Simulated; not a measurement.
# Al2Ge4Lu4, HSE06: a self-consistent calculation at fixed positions

Program: an electronic-structure code (development build), plane waves with its own PAW datasets. The cell is a known structure type with other elements put in, at an estimated volume. It was generated, and needn't be a real material.

## Input

Lengths are in Å, energies in eV and positions fractional. Keys for the starting density, mixing and convergence are left out.

```yaml
crystal:
  lattice:
    - [7.017105, 0.0, 0.0]
    - [0.0, 7.017105, 0.0]
    - [0.0, 0.0, 4.383487]
  atoms:
    - { symbol: Al, position: [0.0, 0.0, 0.0] }
    - { symbol: Al, position: [0.5, 0.5, 0.0] }
    - { symbol: Ge, position: [0.376, 0.876, 0.0] }
    - { symbol: Ge, position: [0.124, 0.376, 0.0] }
    - { symbol: Ge, position: [0.624, 0.124, 0.0] }
    - { symbol: Ge, position: [0.876, 0.624, 0.0] }
    - { symbol: Lu, position: [0.17689, 0.67689, 0.5] }
    - { symbol: Lu, position: [0.32311, 0.17689, 0.5] }
    - { symbol: Lu, position: [0.82311, 0.32311, 0.5] }
    - { symbol: Lu, position: [0.67689, 0.82311, 0.5] }
kpoints:
  mp_grid: { grid: [2, 2, 3], shift: [0, 0, 0] }
magnetization:
  spin_polarized: false
scf:
  occupations: { method: fermi_dirac }
hamiltonian:
  pseudopotentials: { kind: paw }
  xc: hse06
basis:
  ecutwfc: 420
```

## Result

The hybrid ran on the mesh above. Its free energy and density were then corrected to a 3×3×4 mesh, by adding the change that a PBE run showed between the two meshes.

- Free energy: -77194.6809 eV per cell, -7719.4681 eV per atom (its zero depends on the PAW datasets)
- Valence electrons: 162
- k-points at the start of the run: 6
- Spin: not polarised

Electrons near each atom are the smooth valence density's integral over a sphere (radii in Å: Al 1.40, Ge 1.40, Lu 1.40). The spheres may overlap, only waves up to 11 Å⁻¹ are summed, and the values aren't ionic charges.

| Atom | Electrons |
|---|---|
| Al 1 | 1.87 |
| Al 2 | 1.87 |
| Ge 3 | 13.12 |
| Ge 4 | 13.12 |
| Ge 5 | 13.12 |
| Ge 6 | 13.12 |
| Lu 7 | 22.80 |
| Lu 8 | 22.80 |
| Lu 9 | 22.80 |
| Lu 10 | 22.80 |

Long-wave Fourier components of the smooth valence density, as the integral over the cell of the density times exp(-iG·r), in electrons:

| h k l | d, Å | Re | Im |
|---|---|---|---|
| 1 1 0 | 4.962 | -37.7 | 0.00 |
| 1 -1 0 | 4.962 | -37.7 | 0.00 |
| 0 0 1 | 4.383 | -32.8 | 0.00 |
| 0 2 0 | 3.509 | -43.0 | 0.00 |
| 2 0 0 | 3.509 | -43.0 | 0.00 |
| 1 1 1 | 3.285 | -5.11 | 0.00 |
| 1 1 -1 | 3.285 | -5.11 | 0.00 |
| 1 -1 1 | 3.285 | -5.11 | 0.00 |
| 1 -1 -1 | 3.285 | -5.11 | 0.00 |
| 1 2 0 | 3.138 | -22.0 | 0.00 |
| 1 -2 0 | 3.138 | 22.0 | 0.00 |
| 2 1 0 | 3.138 | 22.0 | 0.00 |
| 2 -1 0 | 3.138 | -22.0 | 0.00 |
| 0 2 1 | 2.739 | 40.2 | 0.00 |

This state isn't known to be the ground state.
